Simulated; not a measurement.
# CsHgF3, PBE: a self-consistent calculation at fixed positions

Program: an electronic-structure code (development build), plane waves with its own PAW datasets. The cell matches entry 1527533 of the Crystallography Open Database, at 0.983 times its volume per atom.

## Input

Lengths are in Å, energies in eV and positions fractional. Keys for the starting density, mixing and convergence are left out.

```yaml
crystal:
  lattice:
    - [4.543362, 0.0, 0.0]
    - [0.0, 4.543362, 0.0]
    - [0.0, 0.0, 4.543362]
  atoms:
    - { symbol: Cs, position: [0.0, 0.0, 0.0] }
    - { symbol: Hg, position: [0.5, 0.5, 0.5] }
    - { symbol: F, position: [0.0, 0.5, 0.5] }
    - { symbol: F, position: [0.5, 0.0, 0.5] }
    - { symbol: F, position: [0.5, 0.5, 0.0] }
kpoints:
  mp_grid: { grid: [4, 4, 4], shift: [0.5, 0.5, 0.5] }
magnetization:
  spin_polarized: false
scf:
  occupations: { method: fermi_dirac, width: 0.0299 }
  lower_state_search: "off"
hamiltonian:
  pseudopotentials: { kind: paw }
  xc: pbe
basis:
  ecutwfc: 420
```

## Result

- Free energy: -21910.7964 eV per cell, -4382.1593 eV per atom (its zero depends on the PAW datasets)
- Energy extrapolated to zero smearing: -21910.7964 eV per cell
- Valence electrons: 50
- k-points at the start of the run: 4
- Spin: not polarised

Electrons near each atom are the smooth valence density's integral over a sphere (radii in Å: Cs 1.40, Hg 1.40, F 0.96). The spheres may overlap, only waves up to 11 Å⁻¹ are summed, and the values aren't ionic charges.

| Atom | Electrons |
|---|---|
| Cs 1 | 6.70 |
| Hg 2 | 18.44 |
| F 3 | 6.67 |
| F 4 | 6.67 |
| F 5 | 6.67 |

Long-wave Fourier components of the smooth valence density, as its integral over the cell times exp(-iG·r), in electrons:

| h k l | d, Å | Re | Im |
|---|---|---|---|
| 0 0 1 | 4.543 | -16.9 | 0.00 |
| 0 1 0 | 4.543 | -16.9 | 0.00 |
| 1 0 0 | 4.543 | -16.9 | 0.00 |
| 0 1 1 | 3.213 | 10.8 | 0.00 |
| 0 1 -1 | 3.213 | 10.8 | 0.00 |
| 1 0 1 | 3.213 | 10.8 | 0.00 |
| 1 0 -1 | 3.213 | 10.8 | 0.00 |
| 1 1 0 | 3.213 | 10.8 | 0.00 |
| 1 -1 0 | 3.213 | 10.8 | 0.00 |
| 1 1 1 | 2.623 | 6.28 | 0.00 |
| 1 1 -1 | 2.623 | 6.28 | 0.00 |
| 1 -1 1 | 2.623 | 6.28 | 0.00 |
| 1 -1 -1 | 2.623 | 6.28 | 0.00 |
| 0 0 2 | 2.272 | 24.3 | 0.00 |

This state isn't known to be the ground state.
